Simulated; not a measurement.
# Mg3Tm3Ga3, PBE: a self-consistent calculation at fixed positions

Program: an electronic-structure code (development build), plane waves with its own PAW datasets. The cell is strained, with displaced atoms. It was generated, and needn't be a real material.

## Input

Lengths are in Å, energies in eV and positions fractional. Keys for the starting density, mixing and convergence are left out.

```yaml
crystal:
  lattice:
    - [3.730266, 6.184503, 0.058992]
    - [-3.274492, 5.921362, -0.092499]
    - [0.092328, -0.01179, 4.391999]
  atoms:
    - { symbol: Mg, position: [0.19485, 0.759707, 0.523434] }
    - { symbol: Mg, position: [0.741844, 0.024805, 0.514483] }
    - { symbol: Mg, position: [0.028166, 0.233833, 0.490404] }
    - { symbol: Tm, position: [0.54657, 0.483618, 0.009455] }
    - { symbol: Tm, position: [0.421717, 0.016888, 0.003845] }
    - { symbol: Tm, position: [0.984917, 0.60325, 0.008925] }
    - { symbol: Ga, position: [0.691969, 0.686076, 0.520191] }
    - { symbol: Ga, position: [0.343765, 0.28103, 0.561365] }
    - { symbol: Ga, position: [0.056108, 0.95747, 0.007585] }
kpoints:
  mp_grid: { grid: [3, 3, 4], shift: [0.5, 0.0, 0.0] }
magnetization:
  spin_polarized: false
scf:
  occupations: { method: fermi_dirac }
  lower_state_search: "off"
hamiltonian:
  pseudopotentials: { kind: paw }
  xc: pbe
basis:
  ecutwfc: 420
```

## Result

- Free energy: -55855.9844 eV per cell, -6206.2205 eV per atom (its zero depends on the PAW datasets)
- Energy extrapolated to zero smearing: -55855.4156 eV per cell
- Valence electrons: 138
- k-points at the start of the run: 19
- Spin: not polarised

Electrons near each atom are the smooth valence density's integral over a sphere (radii in Å: Mg 1.40, Tm 1.40, Ga 1.40). The spheres may overlap, only waves up to 11 Å⁻¹ are summed, and the values aren't ionic charges.

| Atom | Electrons |
|---|---|
| Mg 1 | 9.23 |
| Mg 2 | 9.18 |
| Mg 3 | 9.16 |
| Tm 4 | 20.88 |
| Tm 5 | 21.04 |
| Tm 6 | 20.98 |
| Ga 7 | 12.20 |
| Ga 8 | 12.31 |
| Ga 9 | 12.28 |

Long-wave Fourier components of the smooth valence density, as its integral over the cell times exp(-iG·r), in electrons:

| h k l | d, Å | Re | Im |
|---|---|---|---|
| 1 0 0 | 6.255 | -5.65 | -5.80 |
| 1 1 0 | 6.040 | -12.6 | 0.86 |
| 0 1 0 | 5.859 | -1.54 | 9.12 |
| 0 0 1 | 4.389 | 21.7 | 3.82 |
| 1 0 1 | 3.652 | -3.96 | -8.53 |
| 2 1 0 | 3.608 | 3.18 | 9.29 |
| 0 1 -1 | 3.582 | -8.84 | 10.3 |
| 1 1 -1 | 3.564 | 5.55 | -0.60 |
| 1 1 1 | 3.537 | -0.75 | -5.91 |
| 1 0 -1 | 3.536 | -8.44 | -2.96 |
| 1 -1 0 | 3.493 | 9.82 | -26.0 |
| 0 1 1 | 3.447 | -5.53 | 10.9 |
| 1 2 0 | 3.380 | -7.51 | -1.12 |
| 2 0 0 | 3.127 | 28.8 | -3.96 |

This state isn't known to be the ground state.
